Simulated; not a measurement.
# Ru2B2Gd2, a composed functional: a self-consistent calculation at fixed positions

Program: an electronic-structure code (development build), plane waves with its own PAW datasets. The cell is a known structure type with other elements put in, at an estimated volume. It was generated, and needn't be a real material.

## Input

Lengths are in Å, energies in eV and positions fractional. Keys for the starting density, mixing and convergence are left out.

```yaml
crystal:
  lattice:
    - [3.976301, 0.0, 0.0]
    - [0.0, 3.976301, 0.0]
    - [0.0, 0.0, 6.275561]
  atoms:
    - { symbol: Ru, position: [0.75, 0.25, 0.0] }
    - { symbol: Ru, position: [0.25, 0.75, 0.0] }
    - { symbol: B, position: [0.25, 0.25, 0.175] }
    - { symbol: B, position: [0.75, 0.75, 0.825] }
    - { symbol: Gd, position: [0.25, 0.25, 0.679] }
    - { symbol: Gd, position: [0.75, 0.75, 0.321] }
kpoints:
  mp_grid: { grid: [3, 3, 2], shift: [0, 0, 0] }
magnetization:
  spin_polarized: false
scf:
  occupations: { method: fermi_dirac }
hamiltonian:
  pseudopotentials: { kind: paw }
  xc:
    exchange: pbe
    correlation: pbe
    exx: { coeff: 0.408, omega: 0.15 }
basis:
  ecutwfc: 420
```

## Result

The hybrid ran on the mesh above. Its free energy and density were then corrected to a 5×5×3 mesh, by adding the change that a PBE run showed between the two meshes.

- Free energy: -30728.4643 eV per cell, -5121.4107 eV per atom (its zero depends on the PAW datasets)
- Valence electrons: 74
- Spin: not polarised

Electrons near each atom are the smooth valence density's integral over a sphere (radii in Å: Ru 1.40, B 1.15, Gd 1.40). The spheres may overlap, only waves up to 11 Å⁻¹ are summed, and the values aren't ionic charges.

| Atom | Electrons |
|---|---|
| Ru 1 | 15.57 |
| Ru 2 | 15.57 |
| B 3 | 2.73 |
| B 4 | 2.73 |
| Gd 5 | 16.10 |
| Gd 6 | 16.10 |

Long-wave Fourier components of the smooth valence density, as its integral over the cell times exp(-iG·r), in electrons:

| h k l | d, Å | Re | Im |
|---|---|---|---|
| 0 0 1 | 6.276 | 17.4 | 0.00 |
| 0 1 1 | 3.359 | 18.1 | 0.00 |
| 0 1 -1 | 3.359 | -18.1 | 0.00 |
| 1 0 1 | 3.359 | 18.1 | 0.00 |
| 1 0 -1 | 3.359 | -18.1 | 0.00 |
| 0 0 2 | 3.138 | 4.29 | 0.00 |
| 1 1 0 | 2.812 | -4.43 | 0.00 |
| 1 -1 0 | 2.812 | 4.42 | 0.00 |
| 1 1 1 | 2.566 | 23.6 | 0.00 |
| 1 1 -1 | 2.566 | 23.6 | 0.00 |
| 1 -1 1 | 2.566 | -23.6 | 0.00 |
| 1 -1 -1 | 2.566 | -23.6 | 0.00 |
| 0 1 2 | 2.463 | -15.2 | 0.00 |
| 0 1 -2 | 2.463 | 15.2 | 0.00 |

This state isn't known to be the ground state.
